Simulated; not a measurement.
# VO3Pb, r2SCAN: a self-consistent calculation at fixed positions

Program: an electronic-structure code (development build), plane waves with its own PAW datasets. The cell is a known structure type with other elements put in, at an estimated volume. It was generated, and needn't be a real material.

## Input

Lengths are in Å, energies in eV and positions fractional. Keys for the starting density, mixing and convergence are left out.

```yaml
crystal:
  lattice:
    - [3.88907052, 0.0, 0.0]
    - [0.0, 3.88907052, 0.0]
    - [0.0, 0.0, 3.88907052]
  atoms:
    - { symbol: V, position: [0.0, 0.0, 0.0], spin: 1.0 }
    - { symbol: O, position: [0.5, 0.0, 0.0] }
    - { symbol: O, position: [0.0, 0.5, 0.0] }
    - { symbol: O, position: [0.0, 0.0, 0.5] }
    - { symbol: Pb, position: [0.5, 0.5, 0.5] }
kpoints:
  mp_grid: { grid: [5, 5, 5], shift: [0.0, 0.0, 0.0] }
magnetization:
  spin_polarized: true
scf:
  occupations: { method: fermi_dirac, width: 0.0607 }
hamiltonian:
  pseudopotentials: { kind: paw }
  xc: r2scan
basis:
  ecutwfc: 500
```

## Result

- Free energy: -16546.3119 eV per cell, -3309.2624 eV per atom (its zero depends on the PAW datasets)
- Energy extrapolated to zero smearing: -16546.3073 eV per cell
- Valence electrons: 45
- k-points at the start of the run: 10
- Spin: collinear
- Total spin moment of the cell: about 1.0 μB

Electrons near each atom are the smooth valence density's integral over a sphere (radii in Å: V 1.40, O 0.95, Pb 1.40). The spheres may overlap, only waves up to 11 Å⁻¹ are summed, and the values aren't ionic charges. The spin moments are the program's own, from other spheres that don't overlap.

| Atom | Electrons | Spin moment, μB |
|---|---|---|
| V 1 | 13.20 | 0.88 |
| O 2 | 5.73 | -0.04 |
| O 3 | 5.73 | -0.04 |
| O 4 | 5.73 | -0.04 |
| Pb 5 | 11.79 | -0.01 |

Long-wave Fourier components of the smooth valence density, as the integral over the cell of the density times exp(-iG·r), in electrons:

| h k l | d, Å | Re | Im |
|---|---|---|---|
| 0 0 1 | 3.889 | 5.40 | 0.00 |
| 0 1 0 | 3.889 | 5.40 | 0.00 |
| 1 0 0 | 3.889 | 5.40 | 0.00 |
| 0 1 1 | 2.750 | 10.2 | 0.00 |
| 0 1 -1 | 2.750 | 10.2 | 0.00 |
| 1 0 1 | 2.750 | 10.2 | 0.00 |
| 1 0 -1 | 2.750 | 10.2 | 0.00 |
| 1 1 0 | 2.750 | 10.2 | 0.00 |
| 1 -1 0 | 2.750 | 10.2 | 0.00 |
| 1 1 1 | 2.245 | -9.37 | 0.00 |
| 1 1 -1 | 2.245 | -9.37 | 0.00 |
| 1 -1 1 | 2.245 | -9.37 | 0.00 |
| 1 -1 -1 | 2.245 | -9.37 | 0.00 |
| 0 0 2 | 1.944 | 18.3 | 0.00 |

This state isn't known to be the ground state.
